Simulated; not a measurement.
# Ba2S6Ta2, PBE0: a self-consistent calculation at fixed positions

Program: an electronic-structure code (development build), plane waves with its own PAW datasets. The cell matches entry 4343774 of the Crystallography Open Database, at 1.034 times its volume per atom.

## Input

Lengths are in Å, energies in eV and positions fractional. Keys for the starting density, mixing and convergence are left out.

```yaml
crystal:
  lattice:
    - [6.923513, 0.0, 0.0]
    - [-3.461756, 5.995938, 0.0]
    - [0.0, 0.0, 5.809036]
  atoms:
    - { symbol: Ba, position: [0.3333, 0.6667, 0.75] }
    - { symbol: Ba, position: [0.6666, 0.3333, 0.25] }
    - { symbol: S, position: [0.1686, 0.3372, 0.25] }
    - { symbol: S, position: [0.8314, 0.1686, 0.75] }
    - { symbol: S, position: [0.6628, 0.8314, 0.25] }
    - { symbol: S, position: [0.8314, 0.6628, 0.75] }
    - { symbol: S, position: [0.1686, 0.8314, 0.25] }
    - { symbol: S, position: [0.3372, 0.1686, 0.75] }
    - { symbol: Ta, position: [0.0, 0.0, 0.0] }
    - { symbol: Ta, position: [0.0, 0.0, 0.5] }
kpoints:
  mp_grid: { grid: [2, 2, 2], shift: [0, 0, 0] }
magnetization:
  spin_polarized: false
scf:
  occupations: { method: methfessel_paxton, width: 0.0295 }
hamiltonian:
  pseudopotentials: { kind: paw }
  xc: pbe0
basis:
  ecutwfc: 420
```

## Result

The hybrid ran on the mesh above. Its free energy and density were then corrected to a 3×3×3 mesh, by adding the change that a PBE run showed between the two meshes.

- Free energy: -37199.9940 eV per cell, -3719.9994 eV per atom (its zero depends on the PAW datasets)
- Valence electrons: 82
- k-points at the start of the run: 6
- Spin: not polarised

Electrons near each atom are the smooth valence density's integral over a sphere (radii in Å: Ba 1.40, S 1.32, Ta 1.40). The spheres may overlap, only waves up to 11 Å⁻¹ are summed, and the values aren't ionic charges.

| Atom | Electrons |
|---|---|
| Ba 1 | 7.27 |
| Ba 2 | 7.27 |
| S 3 | 5.45 |
| S 4 | 5.45 |
| S 5 | 5.45 |
| S 6 | 5.45 |
| S 7 | 5.45 |
| S 8 | 5.45 |
| Ta 9 | 11.21 |
| Ta 10 | 11.21 |

Long-wave Fourier components of the smooth valence density, as its integral over the cell times exp(-iG·r), in electrons:

| h k l | d, Å | Re | Im |
|---|---|---|---|
| 1 -1 0 | 5.996 | 18.6 | 0.00 |
| 1 0 0 | 5.996 | 18.6 | 0.00 |
| 0 1 0 | 5.996 | 18.6 | 0.00 |
| 1 -1 1 | 4.172 | -2.14 | 0.00 |
| 1 -1 -1 | 4.172 | 2.14 | 0.00 |
| 1 0 1 | 4.172 | 2.14 | 0.00 |
| 1 0 -1 | 4.172 | -2.14 | 0.00 |
| 0 1 1 | 4.172 | -2.14 | 0.00 |
| 0 1 -1 | 4.172 | 2.14 | 0.00 |
| 2 -1 0 | 3.462 | 16.8 | 0.01 |
| 1 -2 0 | 3.462 | 16.8 | 0.00 |
| 1 1 0 | 3.462 | 16.8 | 0.00 |
| 2 -2 0 | 2.998 | 1.62 | 0.00 |
| 2 0 0 | 2.998 | 1.62 | 0.00 |

This state isn't known to be the ground state.
